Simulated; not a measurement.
# Zr4Pd2, a composed functional: a self-consistent calculation at fixed positions

Program: an electronic-structure code (development build), plane waves with its own PAW datasets. The cell is strained, with displaced atoms. It was generated, and needn't be a real material.

## Input

Lengths are in Å, energies in eV and positions fractional. Keys for the starting density, mixing and convergence are left out.

```yaml
crystal:
  lattice:
    - [-1.622523, 1.586239, 5.337409]
    - [3.300627, 0.135529, -0.024286]
    - [0.271058, 6.589026, 0.008198]
  atoms:
    - { symbol: Zr, position: [0.693124, 0.354418, 0.327209] }
    - { symbol: Zr, position: [0.691912, 0.31632, 0.83755] }
    - { symbol: Zr, position: [0.307612, 0.63601, 0.165934] }
    - { symbol: Zr, position: [0.279137, 0.626418, 0.67558] }
    - { symbol: Pd, position: [0.014424, 0.978734, 0.978021] }
    - { symbol: Pd, position: [0.976862, 0.967489, 0.524537] }
kpoints:
  mp_grid: { grid: [2, 4, 2], shift: [0, 0, 0] }
magnetization:
  spin_polarized: false
scf:
  occupations: { method: fermi_dirac, width: 0.0211 }
hamiltonian:
  pseudopotentials: { kind: paw }
  xc: { exchange: pbesol, correlation: pbesol, exx: { coeff: 0.344 } }
basis:
  ecutwfc: 420
```

## Result

The hybrid ran on the mesh above. Its free energy and density were then corrected to a 4×6×3 mesh, by adding the change that a PBEsol run showed between the two meshes.

- Free energy: -30484.1757 eV per cell, -5080.6960 eV per atom (its zero depends on the PAW datasets)
- Valence electrons: 84
- k-points at the start of the run: 12
- Spin: not polarised

Electrons near each atom are the smooth valence density's integral over a sphere (radii in Å: Zr 1.40, Pd 1.40). The spheres may overlap, only waves up to 11 Å⁻¹ are summed, and the values aren't ionic charges.

| Atom | Electrons |
|---|---|
| Zr 1 | 9.97 |
| Zr 2 | 10.08 |
| Zr 3 | 10.01 |
| Zr 4 | 10.08 |
| Pd 5 | 17.65 |
| Pd 6 | 17.60 |

Long-wave Fourier components of the smooth valence density, as the integral over the cell of the density times exp(-iG·r), in electrons:

| h k l | d, Å | Re | Im |
|---|---|---|---|
| 0 0 1 | 6.274 | 1.14 | 4.69 |
| 1 0 0 | 5.323 | 19.2 | 0.40 |
| 1 0 1 | 4.830 | -0.19 | 2.38 |
| 1 0 -1 | 3.568 | -1.33 | -7.79 |
| 1 -1 0 | 3.159 | 9.87 | -2.51 |
| 1 0 2 | 3.143 | 8.06 | -0.12 |
| 0 0 2 | 3.137 | 10.2 | -0.12 |
| 0 1 0 | 3.132 | 9.28 | 2.61 |
| 0 1 1 | 3.009 | 0.47 | 3.02 |
| 1 -1 1 | 2.831 | -1.01 | 0.62 |
| 1 -1 -1 | 2.811 | -0.60 | -3.13 |
| 2 0 1 | 2.764 | 1.39 | -2.14 |
| 2 0 0 | 2.661 | 4.56 | -0.40 |
| 0 1 -1 | 2.632 | 0.48 | -4.60 |

This state isn't known to be the ground state.
